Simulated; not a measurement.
# Lu2Cl2I2, PBE: a self-consistent calculation at fixed positions

Program: an electronic-structure code (development build), plane waves with its own PAW datasets. The cell is a known structure type with other elements put in, then strained and with its atoms displaced. It was generated, and needn't be a real material.

## Input

Lengths are in Å, energies in eV and positions fractional. Keys for the starting density, mixing and convergence are left out.

```yaml
crystal:
  lattice:
    - [4.079533, -0.007858, -0.00067]
    - [-0.007858, 4.10561, 0.008714]
    - [-0.001541, 0.020047, 9.460465]
  atoms:
    - { symbol: Lu, position: [0.998321, 0.493949, 0.114418] }
    - { symbol: Lu, position: [0.491967, 0.969466, 0.888637] }
    - { symbol: Cl, position: [0.982945, 0.004563, 0.999538] }
    - { symbol: Cl, position: [0.50889, 0.503465, 0.99885] }
    - { symbol: I, position: [0.997418, 0.465287, 0.67345] }
    - { symbol: I, position: [0.495755, 0.016133, 0.336031] }
kpoints:
  mp_grid: { grid: [5, 5, 2], shift: [0.0, 0.0, 0.0] }
magnetization:
  spin_polarized: false
scf:
  occupations: { method: fermi_dirac }
  lower_state_search: "off"
hamiltonian:
  pseudopotentials: { kind: paw }
  xc: pbe
basis:
  ecutwfc: 420
```

## Result

- Free energy: -46650.9053 eV per cell, -7775.1509 eV per atom (its zero depends on the PAW datasets)
- Energy extrapolated to zero smearing: -46650.8385 eV per cell
- Valence electrons: 98
- k-points at the start of the run: 26
- Spin: not polarised

Electrons near each atom are the smooth valence density's integral over a sphere (radii in Å: Lu 1.40, Cl 1.28, I 1.40). The spheres may overlap, only waves up to 11 Å⁻¹ are summed, and the values aren't ionic charges.

| Atom | Electrons |
|---|---|
| Lu 1 | 23.51 |
| Lu 2 | 23.62 |
| Cl 3 | 6.88 |
| Cl 4 | 6.92 |
| I 5 | 15.07 |
| I 6 | 15.06 |

Long-wave Fourier components of the smooth valence density, as its integral over the cell times exp(-iG·r), in electrons:

| h k l | d, Å | Re | Im |
|---|---|---|---|
| 0 0 1 | 9.460 | 33.4 | 0.18 |
| 0 0 2 | 4.730 | 2.92 | 0.84 |
| 0 1 0 | 4.106 | -0.12 | -0.99 |
| 1 0 0 | 4.080 | -0.01 | -0.15 |
| 0 1 1 | 3.772 | -2.33 | 8.20 |
| 0 1 -1 | 3.760 | 0.84 | -0.06 |
| 1 0 -1 | 3.747 | 0.06 | 4.31 |
| 1 0 1 | 3.746 | 0.68 | -3.89 |
| 0 0 3 | 3.154 | 9.86 | -1.22 |
| 0 1 2 | 3.107 | -3.35 | 54.1 |
| 0 1 -2 | 3.094 | 6.42 | -49.4 |
| 1 0 -2 | 3.090 | -3.16 | 52.8 |
| 1 0 2 | 3.089 | -0.30 | -51.7 |
| 1 -1 0 | 2.899 | -46.2 | 3.91 |

This state isn't known to be the ground state.
